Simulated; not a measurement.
# Ru4Se8S, r2SCAN +U: a self-consistent calculation at fixed positions

Program: an electronic-structure code (development build), plane waves with its own PAW datasets. The cell is a crystal's, with a point defect. It was generated, and needn't be a real material.

## Input

Lengths are in Å, energies in eV and positions fractional. Keys for the starting density, mixing and convergence are left out.

```yaml
crystal:
  lattice:
    - [6.213194, 0.000593, -0.000357]
    - [0.000593, 6.2157, -0.00034]
    - [-0.000357, -0.00034, 6.218971]
  atoms:
    - { symbol: Ru, position: [0.011405, 0.002877, 0.982242] }
    - { symbol: Ru, position: [0.50855, 0.032741, 0.485591] }
    - { symbol: Ru, position: [0.501784, 0.500111, 0.979387] }
    - { symbol: Ru, position: [0.99058, 0.498786, 0.501439] }
    - { symbol: Se, position: [0.350541, 0.401244, 0.432736] }
    - { symbol: Se, position: [0.141531, 0.620611, 0.891866] }
    - { symbol: Se, position: [0.88291, 0.126849, 0.618452] }
    - { symbol: Se, position: [0.616864, 0.890424, 0.115922] }
    - { symbol: Se, position: [0.605751, 0.648704, 0.584519] }
    - { symbol: Se, position: [0.908405, 0.394901, 0.095256] }
    - { symbol: Se, position: [0.143604, 0.894606, 0.368966] }
    - { symbol: Se, position: [0.42144, 0.142139, 0.876575] }
    - { symbol: S, position: [0.191622, 0.27662, 0.678969] }
kpoints:
  mp_grid: { grid: [3, 3, 3], shift: [0.0, 0.0, 0.0] }
magnetization:
  spin_polarized: false
scf:
  occupations: { method: tetrahedron }
  lower_state_search: "off"
hamiltonian:
  pseudopotentials: { kind: paw }
  xc: r2scan
  hubbard:
    projectors: all-electron-ortho-atomic
    sites: [{ species: Ru, l: d, u_eff: 0.95 }]
basis:
  ecutwfc: 500
```

## Result

- Free energy: -68285.6600 eV per cell, -5252.7431 eV per atom (its zero depends on the PAW datasets)
- Valence electrons: 198
- k-points at the start of the run: 14
- Spin: not polarised

Electrons near each atom are the smooth valence density's integral over a sphere (radii in Å: Ru 1.40, Se 1.40, S 1.32). The spheres may overlap, only waves up to 11 Å⁻¹ are summed, and the values aren't ionic charges.

| Atom | Electrons |
|---|---|
| Ru 1 | 15.07 |
| Ru 2 | 15.27 |
| Ru 3 | 15.13 |
| Ru 4 | 15.43 |
| Se 5 | 15.70 |
| Se 6 | 15.23 |
| Se 7 | 15.36 |
| Se 8 | 15.10 |
| Se 9 | 15.10 |
| Se 10 | 15.08 |
| Se 11 | 15.03 |
| Se 12 | 15.60 |
| S 13 | 6.63 |

Eigenvalues of the Hubbard occupation matrices (for one spin):

- Ru 1 4d: 0.48 0.49 0.89 0.91 0.93
- Ru 2 4d: 0.49 0.56 0.85 0.90 0.93
- Ru 3 4d: 0.46 0.53 0.90 0.91 0.92
- Ru 4 4d: 0.54 0.57 0.73 0.92 0.94

Long-wave Fourier components of the smooth valence density, as its integral over the cell times exp(-iG·r), in electrons:

| h k l | d, Å | Re | Im |
|---|---|---|---|
| 0 0 1 | 6.219 | -3.98 | 8.58 |
| 0 1 0 | 6.216 | -1.52 | -7.21 |
| 1 0 0 | 6.213 | -0.77 | -8.65 |
| 0 1 -1 | 4.397 | -8.90 | 6.89 |
| 0 1 1 | 4.396 | 10.3 | -1.52 |
| 1 0 -1 | 4.396 | 0.41 | 4.56 |
| 1 0 1 | 4.395 | 4.73 | 0.99 |
| 1 1 0 | 4.395 | -6.37 | 2.70 |
| 1 -1 0 | 4.394 | -1.09 | 9.13 |
| 1 1 -1 | 3.589 | 15.8 | -0.38 |
| 1 1 1 | 3.589 | 2.98 | 5.69 |
| 1 -1 -1 | 3.589 | 3.15 | -10.0 |
| 1 -1 1 | 3.588 | -2.44 | 3.06 |
| 0 0 2 | 3.110 | 58.1 | 3.47 |

This state isn't known to be the ground state.
